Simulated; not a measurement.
# Cd2Hg2O4, r2SCAN: a self-consistent calculation at fixed positions

Program: an electronic-structure code (development build), plane waves with its own PAW datasets. The cell is strained, with displaced atoms. It was generated, and needn't be a real material.

## Input

Lengths are in Å, energies in eV and positions fractional. Keys for the starting density, mixing and convergence are left out.

```yaml
crystal:
  lattice:
    - [2.950979, 5.222171, -0.002663]
    - [2.948642, -1.739384, -0.01438]
    - [0.151134, -0.009927, -6.037652]
  atoms:
    - { symbol: Cd, position: [0.01004, 0.969781, 0.985597] }
    - { symbol: Cd, position: [0.495499, 0.503215, 0.993748] }
    - { symbol: Hg, position: [0.234225, 0.813673, 0.510147] }
    - { symbol: Hg, position: [0.760004, 0.214727, 0.505879] }
    - { symbol: O, position: [0.168856, 0.522265, 0.201407] }
    - { symbol: O, position: [0.652454, 0.030332, 0.197625] }
    - { symbol: O, position: [0.33885, 0.011255, 0.791031] }
    - { symbol: O, position: [0.847191, 0.493527, 0.781608] }
kpoints:
  mp_grid: { grid: [3, 5, 3], shift: [0.5, 0.0, 0.0] }
magnetization:
  spin_polarized: false
scf:
  occupations: { method: fermi_dirac }
  lower_state_search: "off"
hamiltonian:
  pseudopotentials: { kind: paw }
  xc: r2scan
basis:
  ecutwfc: 500
```

## Result

- Free energy: -46462.1711 eV per cell, -5807.7714 eV per atom (its zero depends on the PAW datasets)
- Energy extrapolated to zero smearing: -46462.1703 eV per cell
- Valence electrons: 104
- k-points at the start of the run: 23
- Spin: not polarised

Electrons near each atom are the smooth valence density's integral over a sphere (radii in Å: Cd 1.40, Hg 1.40, O 0.95). The spheres may overlap, only waves up to 11 Å⁻¹ are summed, and the values aren't ionic charges.

| Atom | Electrons |
|---|---|
| Cd 1 | 18.66 |
| Cd 2 | 18.66 |
| Hg 3 | 18.69 |
| Hg 4 | 18.67 |
| O 5 | 5.57 |
| O 6 | 5.59 |
| O 7 | 5.68 |
| O 8 | 5.62 |

Long-wave Fourier components of the smooth valence density, as its integral over the cell times exp(-iG·r), in electrons:

| h k l | d, Å | Re | Im |
|---|---|---|---|
| 0 0 1 | 6.037 | 6.71 | 4.26 |
| 1 0 0 | 5.997 | 2.55 | -2.03 |
| 1 0 1 | 4.280 | -2.63 | -0.16 |
| 1 0 -1 | 4.230 | -3.21 | -3.43 |
| 0 1 0 | 3.422 | 8.03 | 1.50 |
| 0 0 2 | 3.018 | 36.2 | -0.42 |
| 0 1 1 | 3.012 | -7.83 | 4.39 |
| 2 0 0 | 2.998 | -5.12 | -1.61 |
| 1 -1 0 | 2.996 | -7.15 | -6.01 |
| 1 1 0 | 2.948 | 41.9 | 0.94 |
| 0 1 -1 | 2.943 | -7.17 | 2.18 |
| 1 0 2 | 2.709 | 1.66 | 0.38 |
| 1 -1 -1 | 2.703 | 29.5 | -1.36 |
| 2 0 1 | 2.698 | 31.0 | 0.09 |

This state isn't known to be the ground state.
